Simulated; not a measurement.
# N6Cu3LuBa2, r2SCAN: a self-consistent calculation at fixed positions

Program: an electronic-structure code (development build), plane waves with its own PAW datasets. The cell is a known structure type with other elements put in, then strained and with its atoms displaced. It was generated, and needn't be a real material.

## Input

Lengths are in Å, energies in eV and positions fractional. Keys for the starting density, mixing and convergence are left out.

```yaml
crystal:
  lattice:
    - [3.897141, -0.09198, 0.034156]
    - [-0.09198, 3.94029, -0.015879]
    - [0.105327, -0.048965, 11.778742]
  atoms:
    - { symbol: "N", position: [0.995295, 0.932729, 0.138216] }
    - { symbol: "N", position: [0.02395, 0.990035, 0.846606] }
    - { symbol: Cu, position: [0.97314, 0.995662, 0.376771] }
    - { symbol: Cu, position: [0.981537, 0.931786, 0.641836] }
    - { symbol: Lu, position: [0.488279, 0.496551, 0.499776] }
    - { symbol: Ba, position: [0.494708, 0.446693, 0.183242] }
    - { symbol: Ba, position: [0.539415, 0.559908, 0.791298] }
    - { symbol: Cu, position: [0.067722, 0.029087, 0.992034] }
    - { symbol: "N", position: [0.034947, 0.50717, 0.397063] }
    - { symbol: "N", position: [0.499976, 0.003381, 0.387371] }
    - { symbol: "N", position: [0.029373, 0.458395, 0.608077] }
    - { symbol: "N", position: [0.45853, 0.939935, 0.629497] }
kpoints:
  mp_grid: { grid: [5, 5, 2], shift: [0.0, 0.5, 0.0] }
magnetization:
  spin_polarized: false
scf:
  occupations: { method: methfessel_paxton, width: 0.0109 }
  lower_state_search: "off"
hamiltonian:
  pseudopotentials: { kind: paw }
  xc: r2scan
basis:
  ecutwfc: 500
```

## Result

- Free energy: -48873.1007 eV per cell, -4072.7584 eV per atom (its zero depends on the PAW datasets)
- Energy extrapolated to zero smearing: -48873.1006 eV per cell
- Valence electrons: 132
- k-points at the start of the run: 26
- Spin: not polarised

Electrons near each atom are the smooth valence density's integral over a sphere (radii in Å: N 1.02, Cu 1.40, Lu 1.40, Ba 1.40). The spheres may overlap, only waves up to 11 Å⁻¹ are summed, and the values aren't ionic charges.

| Atom | Electrons |
|---|---|
| N 1 | 4.71 |
| N 2 | 4.77 |
| Cu 3 | 19.14 |
| Cu 4 | 19.22 |
| Lu 5 | 23.26 |
| Ba 6 | 7.40 |
| Ba 7 | 7.50 |
| Cu 8 | 19.42 |
| N 9 | 4.75 |
| N 10 | 4.79 |
| N 11 | 4.76 |
| N 12 | 4.81 |

Long-wave Fourier components of the smooth valence density, as its integral over the cell times exp(-iG·r), in electrons:

| h k l | d, Å | Re | Im |
|---|---|---|---|
| 0 0 1 | 11.777 | -33.4 | 3.64 |
| 0 0 2 | 5.889 | 25.4 | 0.06 |
| 0 1 0 | 3.937 | 24.7 | 6.45 |
| 0 0 3 | 3.926 | 13.9 | -6.34 |
| 1 0 0 | 3.893 | 24.5 | -5.59 |
| 0 1 -1 | 3.742 | 23.9 | -7.43 |
| 0 1 1 | 3.725 | 9.67 | -4.86 |
| 1 0 1 | 3.716 | 14.7 | -4.19 |
| 1 0 -1 | 3.678 | 13.2 | -8.16 |
| 0 1 -2 | 3.284 | -9.28 | -9.74 |
| 1 0 2 | 3.274 | -2.66 | -6.61 |
| 0 1 2 | 3.261 | 2.53 | -1.14 |
| 1 0 -2 | 3.222 | -0.76 | -10.8 |
| 0 0 4 | 2.944 | -13.3 | 10.6 |

This state isn't known to be the ground state.
